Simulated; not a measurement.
# C2H6, r2SCAN: a self-consistent calculation at fixed positions

Program: an electronic-structure code (development build), plane waves with its own PAW datasets. The system is an isolated atom, molecule or cluster in a periodic box.

## Input

Lengths are in Å, energies in eV and positions fractional. Keys for the starting density, mixing and convergence are left out.

```yaml
crystal:
  lattice:
    - [11.747398, 0.0, 0.0]
    - [0.0, 11.282103, 0.0]
    - [0.0, 0.0, 10.828656]
  atoms:
    - { symbol: C, position: [0.442734818, 0.510576383, 0.497338447] }
    - { symbol: C, position: [0.57449685, 0.469031496, 0.479832115] }
    - { symbol: H, position: [0.419732299, 0.472937414, 0.585946946] }
    - { symbol: H, position: [0.448008887, 0.602588448, 0.502925948] }
    - { symbol: H, position: [0.38167076, 0.464297505, 0.436177292] }
    - { symbol: H, position: [0.605212662, 0.415122296, 0.568123935] }
    - { symbol: H, position: [0.61832924, 0.523542054, 0.450449301] }
    - { symbol: H, position: [0.573150873, 0.397411552, 0.414053054] }
kpoints:
  mp_grid: { grid: [1, 1, 1], shift: [0.0, 0.0, 0.0] }
magnetization:
  spin_polarized: false
scf:
  occupations: { method: fixed }
  lower_state_search: "off"
hamiltonian:
  pseudopotentials: { kind: paw }
  xc: r2scan
basis:
  ecutwfc: 500
```

## Result

- Free energy: -598.6281 eV per cell, -74.8285 eV per atom (its zero depends on the PAW datasets)
- Valence electrons: 14
- k-points at the start of the run: 1
- Spin: not polarised

Electrons near each atom are the smooth valence density's integral over a sphere (radii in Å: C 1.06, H 0.66). The spheres may overlap, only waves up to 11 Å⁻¹ are summed, and the values aren't ionic charges.

| Atom | Electrons |
|---|---|
| C 1 | 4.56 |
| C 2 | 4.69 |
| H 3 | 0.90 |
| H 4 | 0.94 |
| H 5 | 0.86 |
| H 6 | 0.77 |
| H 7 | 1.23 |
| H 8 | 0.90 |

Long-wave Fourier components of the smooth valence density, as its integral over the cell times exp(-iG·r), in electrons:

| h k l | d, Å | Re | Im |
|---|---|---|---|
| 1 0 0 | 11.747 | -11.9 | 0.63 |
| 0 1 0 | 11.282 | -12.9 | -1.21 |
| 0 0 1 | 10.829 | -13.0 | -0.80 |
| 1 1 0 | 8.137 | 11.8 | 0.45 |
| 1 -1 0 | 8.137 | 10.1 | -1.44 |
| 1 0 1 | 7.962 | 11.4 | 0.08 |
| 1 0 -1 | 7.962 | 10.7 | -1.22 |
| 0 1 1 | 7.812 | 11.8 | 1.74 |
| 0 1 -1 | 7.812 | 12.1 | 0.30 |
| 1 1 1 | 6.505 | -11.1 | -0.93 |
| 1 1 -1 | 6.505 | -10.8 | 0.26 |
| 1 -1 1 | 6.505 | -9.88 | 0.69 |
| 1 -1 -1 | 6.505 | -8.93 | 1.81 |
| 2 0 0 | 5.874 | 6.77 | -0.79 |

This state isn't known to be the ground state.
